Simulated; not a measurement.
# Y6Os2, r2SCAN: a self-consistent calculation at fixed positions

Program: an electronic-structure code (development build), plane waves with its own PAW datasets. The cell is a known structure type with other elements put in, at an estimated volume. It was generated, and needn't be a real material.

## Input

Lengths are in Å, energies in eV and positions fractional. Keys for the starting density, mixing and convergence are left out.

```yaml
crystal:
  lattice:
    - [1.67536448, -5.24170992, 0.0]
    - [0.0, 2.88859384, -4.68384124]
    - [7.362187, 5.24170992, 0.0]
  atoms:
    - { symbol: "Y", position: [0.8333, 0.75, 0.75] }
    - { symbol: "Y", position: [0.25, 0.3333, 0.75] }
    - { symbol: "Y", position: [0.6667, 0.1667, 0.75] }
    - { symbol: "Y", position: [0.1667, 0.25, 0.25] }
    - { symbol: "Y", position: [0.75, 0.6667, 0.25] }
    - { symbol: "Y", position: [0.3333, 0.8333, 0.25] }
    - { symbol: Os, position: [0.0, 0.0, 0.0] }
    - { symbol: Os, position: [0.5, 0.5, 0.5] }
kpoints:
  mp_grid: { grid: [4, 4, 2], shift: [0.0, 0.0, 0.0] }
magnetization:
  spin_polarized: false
scf:
  occupations: { method: fermi_dirac }
  lower_state_search: "off"
hamiltonian:
  pseudopotentials: { kind: paw }
  xc: r2scan
basis:
  ecutwfc: 500
```

## Result

- Free energy: -45943.3944 eV per cell, -5742.9243 eV per atom (its zero depends on the PAW datasets)
- Energy extrapolated to zero smearing: -45943.2926 eV per cell
- Valence electrons: 98
- k-points at the start of the run: 14
- Spin: not polarised

Electrons near each atom are the smooth valence density's integral over a sphere (radii in Å: Y 1.40, Os 1.40). The spheres may overlap, only waves up to 11 Å⁻¹ are summed, and the values aren't ionic charges.

| Atom | Electrons |
|---|---|
| Y 1 | 9.31 |
| Y 2 | 9.31 |
| Y 3 | 9.31 |
| Y 4 | 9.31 |
| Y 5 | 9.31 |
| Y 6 | 9.31 |
| Os 7 | 15.16 |
| Os 8 | 15.16 |

Long-wave Fourier components of the smooth valence density, as its integral over the cell times exp(-iG·r), in electrons:

| h k l | d, Å | Re | Im |
|---|---|---|---|
| 1 0 -1 | 4.462 | 35.9 | 0.00 |
| 1 -1 0 | 4.462 | 35.9 | 0.00 |
| 0 1 1 | 4.462 | 35.9 | 0.00 |
| 0 0 2 | 4.230 | -19.2 | 0.00 |
| 0 1 -1 | 3.811 | 12.8 | 0.00 |
| 1 0 1 | 3.811 | 12.8 | 0.00 |
| 1 -1 -2 | 3.811 | 12.8 | 0.00 |
| 1 1 0 | 2.752 | 5.50 | 0.00 |
| 1 -2 -1 | 2.752 | 5.50 | 0.00 |
| 2 -1 -1 | 2.752 | 5.50 | 0.00 |
| 0 1 3 | 2.641 | 8.52 | 0.00 |
| 1 -1 2 | 2.641 | 8.54 | 0.00 |
| 1 0 -3 | 2.641 | 8.52 | 0.00 |
| 2 -1 0 | 2.617 | 16.6 | 0.00 |

This state isn't known to be the ground state.
